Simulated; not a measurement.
# Be2Sb4, r2SCAN: a self-consistent calculation at fixed positions

Program: an electronic-structure code (development build), plane waves with its own PAW datasets. The cell is a known structure type with other elements put in, at an estimated volume. It was generated, and needn't be a real material.

## Input

Lengths are in Å, energies in eV and positions fractional. Keys for the starting density, mixing and convergence are left out.

```yaml
crystal:
  lattice:
    - [5.950374, 0.0, 0.0]
    - [0.0, 6.785845, 0.0]
    - [0.0, 0.0, 3.229639]
  atoms:
    - { symbol: Be, position: [0.0, 0.0, 0.0] }
    - { symbol: Be, position: [0.5, 0.5, 0.5] }
    - { symbol: Sb, position: [0.1764, 0.3638, 0.0] }
    - { symbol: Sb, position: [0.8236, 0.6362, 0.0] }
    - { symbol: Sb, position: [0.6764, 0.1362, 0.5] }
    - { symbol: Sb, position: [0.3236, 0.8638, 0.5] }
kpoints:
  mp_grid: { grid: [3, 3, 6], shift: [0.5, 0.5, 0.5] }
magnetization:
  spin_polarized: false
scf:
  occupations: { method: fermi_dirac }
  lower_state_search: "off"
hamiltonian:
  pseudopotentials: { kind: paw }
  xc: r2scan
basis:
  ecutwfc: 500
```

## Result

- Free energy: -26181.4895 eV per cell, -4363.5816 eV per atom (its zero depends on the PAW datasets)
- Energy extrapolated to zero smearing: -26181.4532 eV per cell
- Valence electrons: 64
- k-points at the start of the run: 12
- Spin: not polarised

Electrons near each atom are the smooth valence density's integral over a sphere (radii in Å: Be 1.31, Sb 1.40). The spheres may overlap, only waves up to 11 Å⁻¹ are summed, and the values aren't ionic charges.

| Atom | Electrons |
|---|---|
| Be 1 | 1.63 |
| Be 2 | 1.63 |
| Sb 3 | 13.12 |
| Sb 4 | 13.12 |
| Sb 5 | 13.12 |
| Sb 6 | 13.12 |

Long-wave Fourier components of the smooth valence density, as its integral over the cell times exp(-iG·r), in electrons:

| h k l | d, Å | Re | Im |
|---|---|---|---|
| 1 1 0 | 4.474 | -11.2 | 0.00 |
| 1 -1 0 | 4.474 | -11.2 | 0.00 |
| 0 2 0 | 3.393 | -4.08 | 0.00 |
| 2 0 0 | 2.975 | -20.2 | 0.00 |
| 1 2 0 | 2.947 | 30.9 | 0.00 |
| 1 -2 0 | 2.947 | -30.9 | 0.00 |
| 0 1 1 | 2.916 | -21.8 | 0.00 |
| 0 1 -1 | 2.916 | -21.8 | 0.00 |
| 1 0 1 | 2.838 | 16.0 | 0.00 |
| 1 0 -1 | 2.838 | 16.0 | 0.00 |
| 2 1 0 | 2.725 | -19.7 | 0.00 |
| 2 -1 0 | 2.725 | 19.7 | 0.00 |
| 1 1 1 | 2.619 | -21.2 | 0.00 |
| 1 1 -1 | 2.619 | -21.2 | 0.00 |

This state isn't known to be the ground state.
